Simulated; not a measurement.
# S8Au2P2Sn4Ca4Sr4, LDA: a self-consistent calculation at fixed positions

Program: an electronic-structure code (development build), plane waves with its own PAW datasets. The cell is a stack of two films. It was generated, and needn't be a real material.

## Input

Lengths are in Å, energies in eV and positions fractional. Keys for the starting density, mixing and convergence are left out.

```yaml
crystal:
  lattice:
    - [9.115313, 0.026473, 0.003664]
    - [-0.18075, 6.053577, -0.020975]
    - [0.005585, -0.047848, 13.669533]
  atoms:
    - { symbol: S, position: [0.866792, 0.433948, 0.116818] }
    - { symbol: S, position: [0.741463, 0.016447, 0.301677] }
    - { symbol: S, position: [0.510009, 0.185102, 0.10643] }
    - { symbol: S, position: [0.08399, 0.249011, 0.315299] }
    - { symbol: S, position: [0.579405, 0.709999, 0.130609] }
    - { symbol: S, position: [0.024661, 0.708662, 0.269737] }
    - { symbol: Au, position: [0.307233, 0.22266, 0.211479] }
    - { symbol: Au, position: [0.794476, 0.709832, 0.214253] }
    - { symbol: S, position: [0.202168, 0.451653, 0.081769] }
    - { symbol: S, position: [0.398296, 0.987903, 0.330419] }
    - { symbol: P, position: [0.050454, 0.468082, 0.204403] }
    - { symbol: P, position: [0.554444, 0.970397, 0.214714] }
    - { symbol: Sn, position: [0.113168, 0.739448, 0.437725] }
    - { symbol: Sn, position: [0.09525, 0.249543, 0.718659] }
    - { symbol: Sn, position: [0.610951, 0.765179, 0.835633] }
    - { symbol: Sn, position: [0.591481, 0.261668, 0.565055] }
    - { symbol: Ca, position: [0.989372, 0.765043, 0.81145] }
    - { symbol: Ca, position: [0.193531, 0.267939, 0.534935] }
    - { symbol: Ca, position: [0.502424, 0.762842, 0.462755] }
    - { symbol: Ca, position: [0.702137, 0.25421, 0.739459] }
    - { symbol: Sr, position: [0.862648, 0.75374, 0.596303] }
    - { symbol: Sr, position: [0.324088, 0.245739, 0.880651] }
    - { symbol: Sr, position: [0.363548, 0.738573, 0.674991] }
    - { symbol: Sr, position: [0.817768, 0.253772, 0.951763] }
kpoints:
  mp_grid: { grid: [2, 3, 2], shift: [0.5, 0.5, 0.0] }
magnetization:
  spin_polarized: false
scf:
  occupations: { method: fermi_dirac }
  lower_state_search: "off"
hamiltonian:
  pseudopotentials: { kind: paw }
  xc: lda
basis:
  ecutwfc: 420
```

## Result

- Free energy: -78523.3516 eV per cell, -3271.8063 eV per atom (its zero depends on the PAW datasets)
- Energy extrapolated to zero smearing: -78523.1238 eV per cell
- Valence electrons: 232
- k-points at the start of the run: 6
- Spin: not polarised

Electrons near each atom are the smooth valence density's integral over a sphere (radii in Å: S 1.32, Au 1.40, P 1.39, Sn 1.40, Ca 1.40, Sr 1.40). The spheres may overlap, only waves up to 11 Å⁻¹ are summed, and the values aren't ionic charges.

| Atom | Electrons |
|---|---|
| S 1 | 5.71 |
| S 2 | 5.49 |
| S 3 | 5.53 |
| S 4 | 5.43 |
| S 5 | 5.62 |
| S 6 | 6.15 |
| Au 7 | 18.06 |
| Au 8 | 18.44 |
| S 9 | 5.34 |
| S 10 | 5.54 |
| P 11 | 6.16 |
| P 12 | 5.72 |
| Sn 13 | 12.31 |
| Sn 14 | 12.38 |
| Sn 15 | 12.21 |
| Sn 16 | 12.30 |
| Ca 17 | 8.39 |
| Ca 18 | 8.48 |
| Ca 19 | 8.50 |
| Ca 20 | 8.59 |
| Sr 21 | 8.01 |
| Sr 22 | 7.97 |
| Sr 23 | 8.02 |
| Sr 24 | 8.08 |

Long-wave Fourier components of the smooth valence density, as its integral over the cell times exp(-iG·r), in electrons:

| h k l | d, Å | Re | Im |
|---|---|---|---|
| 0 0 1 | 13.669 | -11.6 | -14.5 |
| 1 0 0 | 9.112 | -1.22 | 1.68 |
| 1 0 1 | 7.584 | -8.81 | 13.5 |
| 1 0 -1 | 7.580 | 4.06 | 16.9 |
| 0 0 2 | 6.835 | -42.9 | -17.3 |
| 0 1 0 | 6.054 | -1.79 | -4.24 |
| 0 1 -1 | 5.550 | -17.6 | -11.6 |
| 0 1 1 | 5.521 | 1.75 | -12.8 |
| 1 0 2 | 5.469 | -4.96 | 0.64 |
| 1 0 -2 | 5.466 | -14.6 | -11.6 |
| 1 -1 0 | 5.106 | 14.1 | -6.88 |
| 1 1 0 | 4.981 | -51.0 | 6.86 |
| 1 -1 1 | 4.793 | -7.20 | -1.05 |
| 1 -1 -1 | 4.774 | 24.8 | 11.3 |

This state isn't known to be the ground state.
